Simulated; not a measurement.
# Zr2H2Re2, a composed functional: a self-consistent calculation at fixed positions

Program: an electronic-structure code (development build), plane waves with its own PAW datasets. The cell is a known structure type with other elements put in, at an estimated volume. It was generated, and needn't be a real material.

## Input

Lengths are in Å, energies in eV and positions fractional. Keys for the starting density, mixing and convergence are left out.

```yaml
crystal:
  lattice:
    - [3.38122944, 0.0, 0.0]
    - [0.0, 3.38122944, 0.0]
    - [0.0, 0.0, 6.53657853]
  atoms:
    - { symbol: Zr, position: [0.0, 0.5, 0.2] }
    - { symbol: Zr, position: [0.5, 0.0, 0.8] }
    - { symbol: H, position: [0.0, 0.0, 0.0] }
    - { symbol: H, position: [0.5, 0.5, 0.0] }
    - { symbol: Re, position: [0.0, 0.5, 0.7] }
    - { symbol: Re, position: [0.5, 0.0, 0.3] }
kpoints:
  mp_grid: { grid: [5, 5, 3], shift: [0.5, 0.5, 0.5] }
magnetization:
  spin_polarized: false
scf:
  occupations: { method: methfessel_paxton, width: 0.0333 }
  lower_state_search: "off"
hamiltonian:
  pseudopotentials: { kind: paw }
  xc: { exchange: r2scan, correlation: pbe }
basis:
  ecutwfc: 500
```

## Result

- Free energy: -30173.0655 eV per cell, -5028.8442 eV per atom (its zero depends on the PAW datasets)
- Energy extrapolated to zero smearing: -30173.0655 eV per cell
- Valence electrons: 56
- k-points at the start of the run: 12
- Spin: not polarised

Electrons near each atom are the smooth valence density's integral over a sphere (radii in Å: Zr 1.40, H 0.66, Re 1.40). The spheres may overlap, only waves up to 11 Å⁻¹ are summed, and the values aren't ionic charges.

| Atom | Electrons |
|---|---|
| Zr 1 | 10.84 |
| Zr 2 | 10.84 |
| H 3 | 0.67 |
| H 4 | 0.67 |
| Re 5 | 14.01 |
| Re 6 | 14.01 |

Long-wave Fourier components of the smooth valence density, as its integral over the cell times exp(-iG·r), in electrons:

| h k l | d, Å | Re | Im |
|---|---|---|---|
| 0 0 2 | 3.268 | -24.1 | 0.00 |
| 0 1 1 | 3.003 | 0.00 | -4.42 |
| 0 1 -1 | 3.003 | 0.00 | 4.42 |
| 1 0 1 | 3.003 | 0.00 | 4.42 |
| 1 0 -1 | 3.003 | 0.00 | -4.42 |
| 1 1 0 | 2.391 | -19.7 | 0.00 |
| 1 -1 0 | 2.391 | -19.7 | 0.00 |
| 0 1 2 | 2.350 | 0.00 | 12.1 |
| 0 1 -2 | 2.350 | 0.00 | -12.1 |
| 1 0 2 | 2.350 | 0.00 | -12.1 |
| 1 0 -2 | 2.350 | 0.00 | 12.1 |
| 1 1 1 | 2.245 | 1.96 | 0.00 |
| 1 1 -1 | 2.245 | 1.96 | 0.00 |
| 1 -1 1 | 2.245 | 1.96 | 0.00 |

This state isn't known to be the ground state.
